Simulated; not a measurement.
# Sm2B4, r2SCAN: a self-consistent calculation at fixed positions

Program: an electronic-structure code (development build), plane waves with its own PAW datasets. The cell matches entry 1510834 of the Crystallography Open Database, at 0.965 times its volume per atom.

## Input

Lengths are in Å, energies in eV and positions fractional. Keys for the starting density, mixing and convergence are left out.

```yaml
crystal:
  lattice:
    - [1.63544577, 2.83267112, 0.0]
    - [-1.63544577, 2.83267112, 3.97151453]
    - [3.27089153, 0.0, 3.97151453]
  atoms:
    - { symbol: Sm, position: [0.0, 0.0, 0.0] }
    - { symbol: Sm, position: [0.5, 0.5, 0.5] }
    - { symbol: B, position: [0.25, 0.4167, 0.0833] }
    - { symbol: B, position: [0.75, 0.9167, 0.5833] }
    - { symbol: B, position: [0.24995, 0.08335, 0.41665] }
    - { symbol: B, position: [0.74995, 0.58335, 0.91665] }
kpoints:
  mp_grid: { grid: [6, 4, 4], shift: [0.0, 0.0, 0.0] }
magnetization:
  spin_polarized: true
scf:
  occupations: { method: fermi_dirac }
hamiltonian:
  pseudopotentials: { kind: paw }
  xc: r2scan
basis:
  ecutwfc: 500
```

## Result

- Free energy: -17144.3324 eV per cell, -2857.3887 eV per atom (its zero depends on the PAW datasets)
- Energy extrapolated to zero smearing: -17144.2664 eV per cell
- Valence electrons: 44
- k-points at the start of the run: 52 (the crystal's symmetry wasn't imposed)
- Spin: collinear
- Total spin moment of the cell: about 11.7 μB

Electrons near each atom are the smooth valence density's integral over a sphere (radii in Å: Sm 1.40, B 1.15). The spheres may overlap, only waves up to 11 Å⁻¹ are summed, and the values aren't ionic charges. The spin moments are the program's own, from other spheres that don't overlap.

| Atom | Electrons | Spin moment, μB |
|---|---|---|
| Sm 1 | 13.96 | 5.36 |
| Sm 2 | 13.96 | 5.36 |
| B 3 | 2.99 | 0.00 |
| B 4 | 2.99 | 0.00 |
| B 5 | 2.99 | 0.00 |
| B 6 | 2.99 | 0.00 |

Long-wave Fourier components of the smooth valence density, as its integral over the cell times exp(-iG·r), in electrons:

| h k l | d, Å | Re | Im |
|---|---|---|---|
| 0 1 1 | 3.971 | 13.9 | 0.00 |
| 1 0 1 | 2.833 | 13.8 | 0.00 |
| 0 1 -1 | 2.833 | 13.8 | 0.00 |
| 1 1 0 | 2.833 | 13.8 | 0.00 |
| 1 -1 0 | 2.306 | 14.4 | 0.00 |
| 0 2 0 | 2.306 | 14.4 | 0.00 |
| 1 1 2 | 2.306 | 14.4 | 0.00 |
| 0 0 2 | 2.306 | 14.4 | 0.00 |
| 1 2 1 | 2.306 | 14.4 | 0.00 |
| 1 0 -1 | 2.306 | 14.4 | 0.00 |
| 0 2 2 | 1.986 | 11.7 | 0.00 |
| 1 -1 2 | 1.635 | 6.81 | 0.00 |
| 2 1 1 | 1.635 | 6.81 | 0.00 |
| 1 2 -1 | 1.635 | 6.81 | 0.00 |

This state isn't known to be the ground state. An open f shell has many self-consistent states, and a run often ends in a higher one.
